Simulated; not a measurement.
# Cl4Se4Nb2, a composed functional: a self-consistent calculation at fixed positions

Program: an electronic-structure code (development build), plane waves with its own PAW datasets. The cell matches entry 1522780 of the Crystallography Open Database, at 1.029 times its volume per atom.

## Input

Lengths are in Å, energies in eV and positions fractional. Keys for the starting density, mixing and convergence are left out.

```yaml
crystal:
  lattice:
    - [6.410601, 0.0, 0.0]
    - [-3.200939, 5.772277, 0.0]
    - [-2.668698, 1.804609, 6.584424]
  atoms:
    - { symbol: Cl, position: [0.5747, 0.3522, 0.2157] }
    - { symbol: Cl, position: [0.4253, 0.6478, 0.7843] }
    - { symbol: Se, position: [0.9165, 0.1049, 0.6679] }
    - { symbol: Se, position: [0.0835, 0.8951, 0.3321] }
    - { symbol: Cl, position: [0.1603, 0.5113, 0.2164] }
    - { symbol: Cl, position: [0.8397, 0.4887, 0.7836] }
    - { symbol: Se, position: [0.2673, 0.0465, 0.8542] }
    - { symbol: Se, position: [0.7327, 0.9535, 0.1458] }
    - { symbol: Nb, position: [0.129, 0.2601, 0.9997] }
    - { symbol: Nb, position: [0.871, 0.7399, 0.0003] }
kpoints:
  mp_grid: { grid: [2, 2, 2], shift: [0, 0, 0] }
magnetization:
  spin_polarized: false
scf:
  occupations: { method: cold, width: 0.0284 }
hamiltonian:
  pseudopotentials: { kind: paw }
  xc:
    exchange: pbe
    correlation: pbe
    exx: { coeff: 0.348, omega: 0.265 }
basis:
  ecutwfc: 420
```

## Result

The hybrid ran on the mesh above. Its free energy and density were then corrected to a 4×3×3 mesh, by adding the change that a PBE run showed between the two meshes.

- Free energy: -35326.4046 eV per cell, -3532.6405 eV per atom (its zero depends on the PAW datasets)
- Valence electrons: 118
- k-points at the start of the run: 8
- Spin: not polarised

Electrons near each atom are the smooth valence density's integral over a sphere (radii in Å: Cl 1.28, Se 1.40, Nb 1.40). The spheres may overlap, only waves up to 11 Å⁻¹ are summed, and the values aren't ionic charges.

| Atom | Electrons |
|---|---|
| Cl 1 | 6.26 |
| Cl 2 | 6.26 |
| Se 3 | 15.08 |
| Se 4 | 15.08 |
| Cl 5 | 6.26 |
| Cl 6 | 6.26 |
| Se 7 | 15.12 |
| Se 8 | 15.12 |
| Nb 9 | 11.16 |
| Nb 10 | 11.16 |

Long-wave Fourier components of the smooth valence density, as the integral over the cell of the density times exp(-iG·r), in electrons:

| h k l | d, Å | Re | Im |
|---|---|---|---|
| 0 0 1 | 6.584 | 30.5 | 0.00 |
| 0 1 0 | 5.567 | 29.4 | 0.00 |
| 1 0 0 | 5.474 | 31.3 | 0.00 |
| 1 -1 -1 | 5.266 | 13.3 | 0.00 |
| 1 -1 0 | 5.036 | 24.3 | 0.00 |
| 0 1 1 | 4.944 | 13.4 | 0.00 |
| 1 0 -1 | 4.744 | -6.19 | 0.00 |
| 1 0 1 | 3.822 | 4.04 | 0.00 |
| 0 1 -1 | 3.786 | -11.3 | 0.00 |
| 1 -1 -2 | 3.562 | -32.5 | 0.00 |
| 1 -1 1 | 3.354 | 5.83 | 0.00 |
| 1 1 0 | 3.299 | 6.28 | 0.00 |
| 1 -2 -1 | 3.293 | 4.01 | 0.00 |
| 0 0 2 | 3.292 | -17.5 | 0.00 |

This state isn't known to be the ground state.
